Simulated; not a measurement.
# Cu4Ta4S8, r2SCAN: a self-consistent calculation at fixed positions

Program: an electronic-structure code (development build), plane waves with its own PAW datasets. The cell is a known structure type with other elements put in, then strained and with its atoms displaced. It was generated, and needn't be a real material.

## Input

Lengths are in Å, energies in eV and positions fractional. Keys for the starting density, mixing and convergence are left out.

```yaml
crystal:
  lattice:
    - [5.616469, 0.003233, -0.008428]
    - [0.003233, 5.606746, -0.001442]
    - [-0.016839, -0.002881, 11.194114]
  atoms:
    - { symbol: Cu, position: [0.037213, 0.049741, 0.987453] }
    - { symbol: Cu, position: [0.010669, 0.988706, 0.493026] }
    - { symbol: Cu, position: [0.944438, 0.987362, 0.26086] }
    - { symbol: Cu, position: [0.967133, 0.031479, 0.750483] }
    - { symbol: Ta, position: [0.000614, 0.471069, 0.001714] }
    - { symbol: Ta, position: [0.517437, 0.012057, 0.996565] }
    - { symbol: Ta, position: [0.000263, 0.493528, 0.518379] }
    - { symbol: Ta, position: [0.486668, 0.950969, 0.505971] }
    - { symbol: S, position: [0.231913, 0.275481, 0.111363] }
    - { symbol: S, position: [0.276417, 0.751453, 0.880396] }
    - { symbol: S, position: [0.761356, 0.710552, 0.114217] }
    - { symbol: S, position: [0.764143, 0.213593, 0.863906] }
    - { symbol: S, position: [0.269758, 0.76267, 0.374849] }
    - { symbol: S, position: [0.251012, 0.235957, 0.630796] }
    - { symbol: S, position: [0.744594, 0.217387, 0.380182] }
    - { symbol: S, position: [0.772786, 0.727684, 0.625405] }
kpoints:
  mp_grid: { grid: [3, 3, 2], shift: [0.5, 0.0, 0.0] }
magnetization:
  spin_polarized: false
scf:
  occupations: { method: fermi_dirac }
  lower_state_search: "off"
hamiltonian:
  pseudopotentials: { kind: paw }
  xc: r2scan
basis:
  ecutwfc: 500
```

## Result

- Free energy: -73551.5043 eV per cell, -4596.9690 eV per atom (its zero depends on the PAW datasets)
- Energy extrapolated to zero smearing: -73551.3065 eV per cell
- Valence electrons: 176
- k-points at the start of the run: 10
- Spin: not polarised

Electrons near each atom are the smooth valence density's integral over a sphere (radii in Å: Cu 1.40, Ta 1.40, S 1.32). The spheres may overlap, only waves up to 11 Å⁻¹ are summed, and the values aren't ionic charges.

| Atom | Electrons |
|---|---|
| Cu 1 | 19.11 |
| Cu 2 | 18.87 |
| Cu 3 | 18.46 |
| Cu 4 | 18.81 |
| Ta 5 | 11.64 |
| Ta 6 | 11.23 |
| Ta 7 | 11.28 |
| Ta 8 | 11.37 |
| S 9 | 5.79 |
| S 10 | 5.40 |
| S 11 | 5.48 |
| S 12 | 5.85 |
| S 13 | 5.58 |
| S 14 | 5.49 |
| S 15 | 5.48 |
| S 16 | 5.67 |

Long-wave Fourier components of the smooth valence density, as its integral over the cell times exp(-iG·r), in electrons:

| h k l | d, Å | Re | Im |
|---|---|---|---|
| 0 0 1 | 11.194 | -0.69 | 3.74 |
| 1 0 0 | 5.616 | 68.1 | 4.57 |
| 0 1 0 | 5.607 | 68.1 | -6.01 |
| 0 0 2 | 5.597 | 41.9 | 3.93 |
| 1 0 -1 | 5.026 | -3.44 | -3.70 |
| 0 1 -1 | 5.014 | -8.47 | -12.3 |
| 1 0 1 | 5.014 | 1.49 | 0.05 |
| 0 1 1 | 5.012 | 2.75 | -10.7 |
| 1 0 -2 | 3.970 | 0.93 | -15.8 |
| 1 1 0 | 3.970 | 27.4 | -5.91 |
| 1 -1 0 | 3.966 | 28.5 | 14.9 |
| 0 1 -2 | 3.962 | -1.31 | -12.9 |
| 0 1 2 | 3.960 | -0.55 | 10.6 |
| 1 0 2 | 3.959 | 0.53 | -11.8 |

This state isn't known to be the ground state.
